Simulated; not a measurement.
# Sr2RuO4, PBE with spin-orbit coupling: a self-consistent calculation at fixed positions

Program: an electronic-structure code (development build), plane waves with its own PAW datasets. The cell is strained, with displaced atoms. It was generated, and needn't be a real material.

## Input

Lengths are in Å, energies in eV and positions fractional. Keys for the starting density, mixing and convergence are left out.

```yaml
crystal:
  lattice:
    - [-0.045972, 3.858354, 0.055474]
    - [3.930304, -0.045972, 0.077394]
    - [1.814697, 1.814824, -6.17613]
  atoms:
    - { symbol: Sr, position: [0.131476, 0.164085, 0.707308] }
    - { symbol: Sr, position: [0.853203, 0.856497, 0.291625] }
    - { symbol: Ru, position: [0.508742, 0.519429, 0.000422], spin: 2, spin_axis: [-0.01191, 0.99983, 0.01438] }
    - { symbol: O, position: [0.499978, 0.004333, 0.99741] }
    - { symbol: O, position: [0.012029, 0.494261, 0.00211] }
    - { symbol: O, position: [0.33436, 0.338664, 0.322938] }
    - { symbol: O, position: [0.657465, 0.658325, 0.685548] }
kpoints:
  mp_grid: { grid: [5, 5, 3], shift: [0.5, 0.5, 0.5] }
magnetization:
  noncollinear: true
  spin_orbit: true
scf:
  occupations: { method: methfessel_paxton, width: 0.0882 }
hamiltonian:
  pseudopotentials: { kind: paw_fr }
  xc: pbe
basis:
  ecutwfc: 420
```

## Result

- Free energy: -15244.1560 eV per cell, -2177.7366 eV per atom (its zero depends on the PAW datasets)
- Energy extrapolated to zero smearing: -15244.1563 eV per cell
- Valence electrons: 60
- k-points at the start of the run: 75
- Spin: spinor wavefunctions
- Total spin moment of the cell: about (-0.4, -0.2, 1.4) μB

Electrons near each atom are the smooth valence density's integral over a sphere (radii in Å: Sr 1.40, Ru 1.40, O 0.95). The spheres may overlap, only waves up to 11 Å⁻¹ are summed, and the values aren't ionic charges. The spin moments are the program's own, under a smooth weight round each atom that overlaps its neighbours', so an atom can show some of a neighbour's spin and they needn't add up to the total.

| Atom | Electrons | Spin moment (x, y, z), μB |
|---|---|---|
| Sr 1 | 8.12 | 0.00, 0.00, 0.01 |
| Sr 2 | 8.11 | 0.00, 0.00, 0.01 |
| Ru 3 | 16.01 | -0.24, -0.12, 0.83 |
| O 4 | 5.77 | -0.07, -0.03, 0.23 |
| O 5 | 5.78 | -0.06, -0.03, 0.22 |
| O 6 | 5.66 | -0.02, -0.01, 0.08 |
| O 7 | 5.68 | -0.03, -0.01, 0.10 |

Long-wave Fourier components of the smooth valence density, as its integral over the cell times exp(-iG·r), in electrons:

| h k l | d, Å | Re | Im |
|---|---|---|---|
| 0 0 1 | 6.237 | 16.3 | 0.09 |
| 0 1 0 | 3.790 | -9.96 | 0.55 |
| 1 0 0 | 3.716 | -9.04 | 0.45 |
| 0 1 1 | 3.703 | -9.01 | 0.86 |
| 1 0 1 | 3.654 | -10.0 | 0.47 |
| 0 0 2 | 3.118 | 4.46 | 0.24 |
| 0 1 -1 | 2.915 | -8.75 | 1.59 |
| 1 0 -1 | 2.870 | -8.33 | 0.38 |
| 0 1 2 | 2.799 | -7.91 | 1.19 |
| 1 0 2 | 2.786 | -8.27 | -0.71 |
| 1 -1 0 | 2.786 | 17.4 | 2.06 |
| 1 1 1 | 2.718 | 16.8 | -1.33 |
| 1 -1 1 | 2.551 | -5.80 | 0.59 |
| 1 1 0 | 2.538 | -5.51 | -1.26 |

This state isn't known to be the ground state.
